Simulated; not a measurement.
# Li2Yb2Si2S8, r2SCAN +U: a self-consistent calculation at fixed positions

Program: an electronic-structure code (development build), plane waves with its own PAW datasets. The cell is a slab in vacuum. It was generated, and needn't be a real material.

## Input

Lengths are in Å, energies in eV and positions fractional. Keys for the starting density, mixing and convergence are left out.

```yaml
crystal:
  lattice:
    - [5.882927, 0.0, 0.0]
    - [-2.729473, -7.670858, 0.0]
    - [0.0, 0.0, 21.805475]
  atoms:
    - { symbol: Li, position: [0.281474, 0.0734, 0.40117112] }
    - { symbol: Li, position: [0.695231, 0.912096, 0.53695251] }
    - { symbol: Yb, position: [0.200317, 0.537365, 0.39272652] }
    - { symbol: Yb, position: [0.772518, 0.441204, 0.53765901] }
    - { symbol: Si, position: [0.183249, 0.304363, 0.54319946] }
    - { symbol: Si, position: [0.743619, 0.662058, 0.39727203] }
    - { symbol: S, position: [0.995706, 0.297117, 0.46672425] }
    - { symbol: S, position: [0.903965, 0.686483, 0.60452815] }
    - { symbol: S, position: [0.953288, 0.28289, 0.61018964] }
    - { symbol: S, position: [0.978087, 0.721961, 0.46761103] }
    - { symbol: S, position: [0.577895, 0.812132, 0.38981036] }
    - { symbol: S, position: [0.399467, 0.16358, 0.54583491] }
    - { symbol: S, position: [0.336892, 0.549934, 0.56582912] }
    - { symbol: S, position: [0.571578, 0.423823, 0.41228893] }
kpoints:
  mp_grid: { grid: [3, 3, 1], shift: [0.5, 0.0, 0.0] }
magnetization:
  spin_polarized: false
scf:
  occupations: { method: methfessel_paxton, width: 0.0889 }
hamiltonian:
  pseudopotentials: { kind: paw }
  xc: r2scan
  hubbard:
    projectors: all-electron-ortho-atomic
    sites: [{ species: Yb, l: f, u_eff: 5.25 }]
efield:
  axis: 3
  dipole_correction: true
  amplitude: -0.116
basis:
  ecutwfc: 500
```

## Result

- Free energy: -36553.0655 eV per cell, -2610.9332 eV per atom (its zero depends on the PAW datasets)
- Energy extrapolated to zero smearing: -36553.0676 eV per cell
- Valence electrons: 110
- k-points at the start of the run: 5
- Spin: not polarised

Electrons near each atom are the smooth valence density's integral over a sphere (radii in Å: Li 1.40, Yb 1.40, Si 1.40, S 1.32). The spheres may overlap, only waves up to 11 Å⁻¹ are summed, and the values aren't ionic charges.

| Atom | Electrons |
|---|---|
| Li 1 | 2.16 |
| Li 2 | 2.18 |
| Yb 3 | 22.28 |
| Yb 4 | 22.47 |
| Si 5 | 5.20 |
| Si 6 | 5.04 |
| S 7 | 5.75 |
| S 8 | 5.14 |
| S 9 | 5.55 |
| S 10 | 5.54 |
| S 11 | 5.76 |
| S 12 | 5.59 |
| S 13 | 5.44 |
| S 14 | 5.69 |

Eigenvalues of the Hubbard occupation matrices (for one spin):

- Yb 3 4f: 0.99 0.99 1.00 1.00 1.00 1.00 1.00
- Yb 4 4f: 0.91 0.97 0.97 0.99 1.00 1.00 1.00

Long-wave Fourier components of the smooth valence density, as its integral over the cell times exp(-iG·r), in electrons:

| h k l | d, Å | Re | Im |
|---|---|---|---|
| 0 0 1 | 21.805 | -95.3 | -9.19 |
| 0 0 2 | 10.903 | 58.3 | 11.7 |
| 0 1 0 | 7.671 | -51.4 | -3.51 |
| 0 0 3 | 7.269 | -15.6 | -4.71 |
| 0 1 1 | 7.236 | 53.9 | 12.2 |
| 0 1 -1 | 7.236 | 35.1 | -1.72 |
| 0 1 2 | 6.274 | -41.6 | -18.4 |
| 0 1 -2 | 6.274 | -12.1 | 0.04 |
| 1 0 0 | 5.543 | 12.3 | 3.40 |
| 0 0 4 | 5.451 | -15.9 | -9.51 |
| 1 -1 0 | 5.441 | -13.8 | 0.11 |
| 1 0 1 | 5.372 | -24.7 | -2.27 |
| 1 0 -1 | 5.372 | 3.26 | -9.09 |
| 1 -1 1 | 5.279 | 25.2 | 4.97 |

This state isn't known to be the ground state.
